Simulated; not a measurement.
# Cs2Ni2Cl6, a composed functional: a self-consistent calculation at fixed positions

Program: an electronic-structure code (development build), plane waves with its own PAW datasets. The cell is strained, with displaced atoms. It was generated, and needn't be a real material.

## Input

Lengths are in Å, energies in eV and positions fractional. Keys for the starting density, mixing and convergence are left out.

```yaml
crystal:
  lattice:
    - [3.612569, 6.236604, 0.040025]
    - [-3.51944, 6.182836, 0.05083]
    - [-0.008968, 0.043539, 5.84533]
  atoms:
    - { symbol: Cs, position: [0.349464, 0.356713, 0.724097] }
    - { symbol: Cs, position: [0.674362, 0.648792, 0.241034] }
    - { symbol: Ni, position: [0.985376, 0.013928, 0.016324] }
    - { symbol: Ni, position: [0.02153, 0.002932, 0.498278] }
    - { symbol: Cl, position: [0.138195, 0.162413, 0.281173] }
    - { symbol: Cl, position: [0.877555, 0.28599, 0.714481] }
    - { symbol: Cl, position: [0.703933, 0.145457, 0.240394] }
    - { symbol: Cl, position: [0.853943, 0.838519, 0.745906] }
    - { symbol: Cl, position: [0.181558, 0.692648, 0.24724] }
    - { symbol: Cl, position: [0.304049, 0.833147, 0.734879] }
kpoints:
  mp_grid: { grid: [3, 3, 3], shift: [0.0, 0.0, 0.5] }
magnetization:
  spin_polarized: false
scf:
  occupations: { method: fermi_dirac }
  lower_state_search: "off"
hamiltonian:
  pseudopotentials: { kind: paw }
  xc: { exchange: { slater: 0.29, b88: 0.71 }, correlation: lyp }
basis:
  ecutwfc: 420
```

## Result

- Free energy: -29286.1056 eV per cell, -2928.6106 eV per atom (its zero depends on the PAW datasets)
- Energy extrapolated to zero smearing: -29285.9055 eV per cell
- Valence electrons: 96
- k-points at the start of the run: 14
- Spin: not polarised

Electrons near each atom are the smooth valence density's integral over a sphere (radii in Å: Cs 1.40, Ni 1.38, Cl 1.28). The spheres may overlap, only waves up to 11 Å⁻¹ are summed, and the values aren't ionic charges.

| Atom | Electrons |
|---|---|
| Cs 1 | 6.68 |
| Cs 2 | 6.68 |
| Ni 3 | 17.50 |
| Ni 4 | 17.89 |
| Cl 5 | 6.31 |
| Cl 6 | 6.29 |
| Cl 7 | 6.27 |
| Cl 8 | 6.19 |
| Cl 9 | 6.22 |
| Cl 10 | 6.25 |

Long-wave Fourier components of the smooth valence density, as its integral over the cell times exp(-iG·r), in electrons:

| h k l | d, Å | Re | Im |
|---|---|---|---|
| 1 0 0 | 6.225 | 36.6 | -1.19 |
| 1 1 0 | 6.209 | 38.9 | -2.63 |
| 0 1 0 | 6.144 | 34.5 | -1.35 |
| 0 0 1 | 5.845 | -3.46 | -1.94 |
| 1 1 1 | 4.287 | -3.15 | 2.01 |
| 1 0 1 | 4.271 | 1.40 | 3.62 |
| 0 1 1 | 4.256 | 0.29 | -0.59 |
| 1 0 -1 | 4.251 | -3.43 | 6.21 |
| 1 1 -1 | 4.225 | 2.95 | 5.61 |
| 0 1 -1 | 4.214 | -0.60 | 2.64 |
| 2 1 0 | 3.603 | 28.1 | -7.19 |
| 1 -1 0 | 3.566 | 28.9 | 3.51 |
| 1 2 0 | 3.557 | 28.3 | -3.38 |
| 2 0 0 | 3.112 | 14.0 | 0.39 |

This state isn't known to be the ground state.
